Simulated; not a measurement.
# I4SiAu, r2SCAN +U: a self-consistent calculation at fixed positions

Program: an electronic-structure code (development build), plane waves with its own PAW datasets. The cell is a known structure type with other elements put in, then strained and with its atoms displaced. It was generated, and needn't be a real material.

## Input

Lengths are in Å, energies in eV and positions fractional. Keys for the starting density, mixing and convergence are left out.

```yaml
crystal:
  lattice:
    - [-0.023056, 6.168293, -0.042588]
    - [6.061685, -0.023056, -0.0038]
    - [3.022882, 3.112605, -5.908485]
  atoms:
    - { symbol: I, position: [0.647378, 0.620517, 0.244176] }
    - { symbol: I, position: [0.350271, 0.877159, 0.765441] }
    - { symbol: I, position: [0.101041, 0.119869, 0.24721] }
    - { symbol: I, position: [0.893762, 0.383155, 0.729352] }
    - { symbol: Si, position: [0.765006, 0.24757, 0.488882] }
    - { symbol: Au, position: [0.504666, 0.496614, 0.993517] }
kpoints:
  mp_grid: { grid: [4, 4, 3], shift: [0.5, 0.5, 0.0] }
magnetization:
  spin_polarized: false
scf:
  occupations: { method: fermi_dirac }
  lower_state_search: "off"
hamiltonian:
  pseudopotentials: { kind: paw }
  xc: r2scan
  hubbard:
    projectors: all-electron-ortho-atomic
    sites: [{ species: Au, l: d, u_eff: 7.88 }]
basis:
  ecutwfc: 500
```

## Result

- Free energy: -43914.2151 eV per cell, -7319.0358 eV per atom (its zero depends on the PAW datasets)
- Energy extrapolated to zero smearing: -43914.1613 eV per cell
- Valence electrons: 91
- k-points at the start of the run: 24
- Spin: not polarised

Electrons near each atom are the smooth valence density's integral over a sphere (radii in Å: I 1.40, Si 1.40, Au 1.40). The spheres may overlap, only waves up to 11 Å⁻¹ are summed, and the values aren't ionic charges.

| Atom | Electrons |
|---|---|
| I 1 | 15.12 |
| I 2 | 15.09 |
| I 3 | 15.15 |
| I 4 | 15.11 |
| Si 5 | 3.16 |
| Au 6 | 17.96 |

Eigenvalues of the Hubbard occupation matrices (for one spin):

- Au 6 5d: 0.99 0.99 0.99 0.99 1.00

Long-wave Fourier components of the smooth valence density, as its integral over the cell times exp(-iG·r), in electrons:

| h k l | d, Å | Re | Im |
|---|---|---|---|
| 0 0 1 | 5.885 | 14.2 | 0.38 |
| 1 0 1 | 5.494 | -13.0 | -4.88 |
| 1 0 0 | 5.433 | -10.3 | 3.22 |
| 0 1 1 | 5.392 | -14.6 | 3.51 |
| 0 1 0 | 5.386 | -16.5 | -2.39 |
| 1 -1 0 | 4.340 | 12.9 | -2.49 |
| 1 1 1 | 4.307 | 13.2 | -1.00 |
| 1 -1 1 | 3.507 | 16.3 | -45.5 |
| 1 1 2 | 3.493 | 12.2 | 46.1 |
| 1 -1 -1 | 3.478 | 14.9 | 42.9 |
| 1 1 0 | 3.458 | 15.1 | -44.8 |
| 1 0 2 | 3.331 | -13.1 | -2.91 |
| 0 1 2 | 3.296 | -15.3 | 1.10 |
| 0 1 -1 | 3.292 | -10.6 | 3.42 |

This state isn't known to be the ground state.
